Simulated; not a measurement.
# Os4As4Se4, PBE: a self-consistent calculation at fixed positions

Program: an electronic-structure code (development build), plane waves with its own PAW datasets. The cell is a known structure type with other elements put in, at an estimated volume. It was generated, and needn't be a real material. It carries a charge of +2 e.

## Input

Lengths are in Å, energies in eV and positions fractional. Keys for the starting density, mixing and convergence are left out.

```yaml
crystal:
  lattice:
    - [6.00004, 0.0, 0.0]
    - [0.0, 6.00004, 0.0]
    - [0.0, 0.0, 6.00004]
  atoms:
    - { symbol: Os, position: [0.9944, 0.9944, 0.9944] }
    - { symbol: Os, position: [0.5056, 0.0056, 0.4944] }
    - { symbol: Os, position: [0.4944, 0.5056, 0.0056] }
    - { symbol: Os, position: [0.0056, 0.4944, 0.5056] }
    - { symbol: As, position: [0.6182, 0.6182, 0.6182] }
    - { symbol: As, position: [0.8818, 0.3818, 0.1182] }
    - { symbol: As, position: [0.1182, 0.8818, 0.3818] }
    - { symbol: As, position: [0.3818, 0.1182, 0.8818] }
    - { symbol: Se, position: [0.3849, 0.3849, 0.3849] }
    - { symbol: Se, position: [0.1151, 0.6151, 0.8849] }
    - { symbol: Se, position: [0.8849, 0.1151, 0.6151] }
    - { symbol: Se, position: [0.6151, 0.8849, 0.1151] }
kpoints:
  mp_grid: { grid: [3, 3, 3], shift: [0.0, 0.0, 0.0] }
magnetization:
  spin_polarized: false
scf:
  occupations: { method: tetrahedron }
  lower_state_search: "off"
hamiltonian:
  pseudopotentials: { kind: paw }
  xc: pbe
total_charge: 2
basis:
  ecutwfc: 420
```

## Result

- Free energy: -86867.4213 eV per cell, -7238.9518 eV per atom (its zero depends on the PAW datasets)
- Valence electrons: 186
- k-points at the start of the run: 4
- Spin: not polarised

Electrons near each atom are the smooth valence density's integral over a sphere (radii in Å: Os 1.40, As 1.40, Se 1.40). The spheres may overlap, only waves up to 11 Å⁻¹ are summed, and the values aren't ionic charges.

| Atom | Electrons |
|---|---|
| Os 1 | 14.89 |
| Os 2 | 14.89 |
| Os 3 | 14.89 |
| Os 4 | 14.89 |
| As 5 | 14.14 |
| As 6 | 14.14 |
| As 7 | 14.14 |
| As 8 | 14.14 |
| Se 9 | 15.26 |
| Se 10 | 15.26 |
| Se 11 | 15.26 |
| Se 12 | 15.26 |

Long-wave Fourier components of the smooth valence density, as the integral over the cell of the density times exp(-iG·r), in electrons:

| h k l | d, Å | Re | Im |
|---|---|---|---|
| 0 1 1 | 4.243 | 0.00 | 3.29 |
| 0 1 -1 | 4.243 | 0.00 | 3.29 |
| 1 0 1 | 4.243 | 0.00 | 3.29 |
| 1 0 -1 | 4.243 | 0.00 | -3.29 |
| 1 1 0 | 4.243 | 0.00 | 3.29 |
| 1 -1 0 | 4.243 | 0.00 | 3.29 |
| 1 1 1 | 3.464 | 4.11 | 0.19 |
| 1 1 -1 | 3.464 | 4.11 | -0.19 |
| 1 -1 1 | 3.464 | 4.11 | -0.19 |
| 1 -1 -1 | 3.464 | 4.11 | 0.19 |
| 0 0 2 | 3.000 | 44.9 | 0.00 |
| 0 2 0 | 3.000 | 44.9 | 0.00 |
| 2 0 0 | 3.000 | 44.9 | 0.00 |
| 0 1 2 | 2.683 | 0.00 | -0.48 |

This state isn't known to be the ground state.
